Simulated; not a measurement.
# Sr2H2Br2, a composed functional: a self-consistent calculation at fixed positions

Program: an electronic-structure code (development build), plane waves with its own PAW datasets. The cell is strained, with displaced atoms. It was generated, and needn't be a real material.

## Input

Lengths are in Å, energies in eV and positions fractional. Keys for the starting density, mixing and convergence are left out.

```yaml
crystal:
  lattice:
    - [4.229077, 0.053895, 0.014616]
    - [0.053895, 4.118307, 0.062446]
    - [0.025046, 0.107013, 6.878032]
  atoms:
    - { symbol: Sr, position: [0.956202, 0.508968, 0.150505] }
    - { symbol: Sr, position: [0.51696, 0.030924, 0.844984] }
    - { symbol: H, position: [0.038313, 0.031011, 0.012844] }
    - { symbol: H, position: [0.483221, 0.513975, 0.000601] }
    - { symbol: Br, position: [0.025043, 0.507014, 0.688046] }
    - { symbol: Br, position: [0.464001, 0.000654, 0.317076] }
kpoints:
  mp_grid: { grid: [3, 3, 2], shift: [0, 0, 0] }
magnetization:
  spin_polarized: false
scf:
  occupations: { method: fermi_dirac, width: 0.0261 }
hamiltonian:
  pseudopotentials: { kind: paw }
  xc:
    exchange: pbe
    correlation: pbe
    exx: { coeff: 0.145, omega: 0.124 }
basis:
  ecutwfc: 420
```

## Result

The hybrid ran on the mesh above. Its free energy and density were then corrected to a 4×5×3 mesh, by adding the change that a PBE run showed between the two meshes.

- Free energy: -12699.6534 eV per cell, -2116.6089 eV per atom (its zero depends on the PAW datasets)
- Valence electrons: 36
- k-points at the start of the run: 10
- Spin: not polarised

Electrons near each atom are the smooth valence density's integral over a sphere (radii in Å: Sr 1.40, H 0.66, Br 1.40). The spheres may overlap, only waves up to 11 Å⁻¹ are summed, and the values aren't ionic charges.

| Atom | Electrons |
|---|---|
| Sr 1 | 8.10 |
| Sr 2 | 8.09 |
| H 3 | 0.71 |
| H 4 | 0.71 |
| Br 5 | 6.17 |
| Br 6 | 6.16 |

Long-wave Fourier components of the smooth valence density, as the integral over the cell of the density times exp(-iG·r), in electrons:

| h k l | d, Å | Re | Im |
|---|---|---|---|
| 0 0 1 | 6.875 | 6.83 | 0.11 |
| 1 0 0 | 4.228 | -0.17 | 0.35 |
| 0 1 0 | 4.116 | -0.12 | -0.78 |
| 1 0 1 | 3.612 | 0.60 | -0.57 |
| 1 0 -1 | 3.591 | -0.39 | 3.57 |
| 0 1 1 | 3.580 | 0.65 | 1.35 |
| 0 1 -1 | 3.485 | -1.27 | -2.51 |
| 0 0 2 | 3.438 | -6.81 | -0.08 |
| 1 1 0 | 2.988 | -12.9 | -0.02 |
| 1 -1 0 | 2.912 | -12.4 | -2.02 |
| 1 1 1 | 2.767 | -3.99 | -0.21 |
| 1 1 -1 | 2.714 | 1.37 | -0.03 |
| 1 -1 -1 | 2.698 | 0.28 | -0.38 |
| 0 1 2 | 2.679 | 0.89 | 10.7 |

This state isn't known to be the ground state.
